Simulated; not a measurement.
# Mn2S4K4, r2SCAN: a self-consistent calculation at fixed positions

Program: an electronic-structure code (development build), plane waves with its own PAW datasets. The cell is strained, with displaced atoms. It was generated, and needn't be a real material.

## Input

Lengths are in Å, energies in eV and positions fractional. Keys for the starting density, mixing and convergence are left out.

```yaml
crystal:
  lattice:
    - [0.036294, 0.086167, 6.380101]
    - [6.5519, 0.127668, 0.040717]
    - [3.374163, 6.008843, -3.081586]
  atoms:
    - { symbol: Mn, position: [0.259455, 0.983545, 0.00151] }
    - { symbol: Mn, position: [0.745397, 0.987863, 0.005861] }
    - { symbol: S, position: [0.899178, 0.300276, 0.782968] }
    - { symbol: S, position: [0.108318, 0.677997, 0.230125] }
    - { symbol: S, position: [0.620142, 0.082518, 0.213761] }
    - { symbol: S, position: [0.3915, 0.925987, 0.773835] }
    - { symbol: K, position: [0.143177, 0.215313, 0.279729] }
    - { symbol: K, position: [0.862414, 0.81175, 0.685456] }
    - { symbol: K, position: [0.366155, 0.493052, 0.720042] }
    - { symbol: K, position: [0.642933, 0.516799, 0.301139] }
kpoints:
  mp_grid: { grid: [3, 3, 3], shift: [0.5, 0.0, 0.5] }
magnetization:
  spin_polarized: false
scf:
  occupations: { method: fermi_dirac }
  lower_state_search: "off"
hamiltonian:
  pseudopotentials: { kind: paw }
  xc: r2scan
basis:
  ecutwfc: 500
```

## Result

- Free energy: -17606.9361 eV per cell, -1760.6936 eV per atom (its zero depends on the PAW datasets)
- Energy extrapolated to zero smearing: -17606.7151 eV per cell
- Valence electrons: 90
- k-points at the start of the run: 14
- Spin: not polarised

Electrons near each atom are the smooth valence density's integral over a sphere (radii in Å: Mn 1.40, S 1.32, K 1.40). The spheres may overlap, only waves up to 11 Å⁻¹ are summed, and the values aren't ionic charges.

| Atom | Electrons |
|---|---|
| Mn 1 | 14.30 |
| Mn 2 | 14.36 |
| S 3 | 5.33 |
| S 4 | 5.34 |
| S 5 | 5.38 |
| S 6 | 5.36 |
| K 7 | 7.88 |
| K 8 | 7.88 |
| K 9 | 7.88 |
| K 10 | 7.89 |

Long-wave Fourier components of the smooth valence density, as its integral over the cell times exp(-iG·r), in electrons:

| h k l | d, Å | Re | Im |
|---|---|---|---|
| 0 0 1 | 5.983 | 22.4 | -0.86 |
| 0 1 1 | 5.840 | 22.3 | 1.14 |
| 1 0 0 | 5.694 | -0.90 | 0.21 |
| 0 1 0 | 5.653 | 21.2 | 1.97 |
| 1 0 -1 | 5.564 | -2.44 | -0.64 |
| 1 1 0 | 4.594 | -0.96 | 0.51 |
| 1 -1 -1 | 4.544 | -3.77 | 0.98 |
| 1 1 1 | 3.730 | -5.58 | 1.21 |
| 1 -1 -2 | 3.631 | -6.86 | -1.01 |
| 1 -1 0 | 3.606 | 4.76 | 1.54 |
| 1 1 -1 | 3.563 | 4.23 | -2.27 |
| 0 1 2 | 3.466 | 32.5 | -0.55 |
| 1 0 1 | 3.425 | -0.74 | -1.66 |
| 0 1 -1 | 3.349 | 30.5 | -0.10 |

This state isn't known to be the ground state.
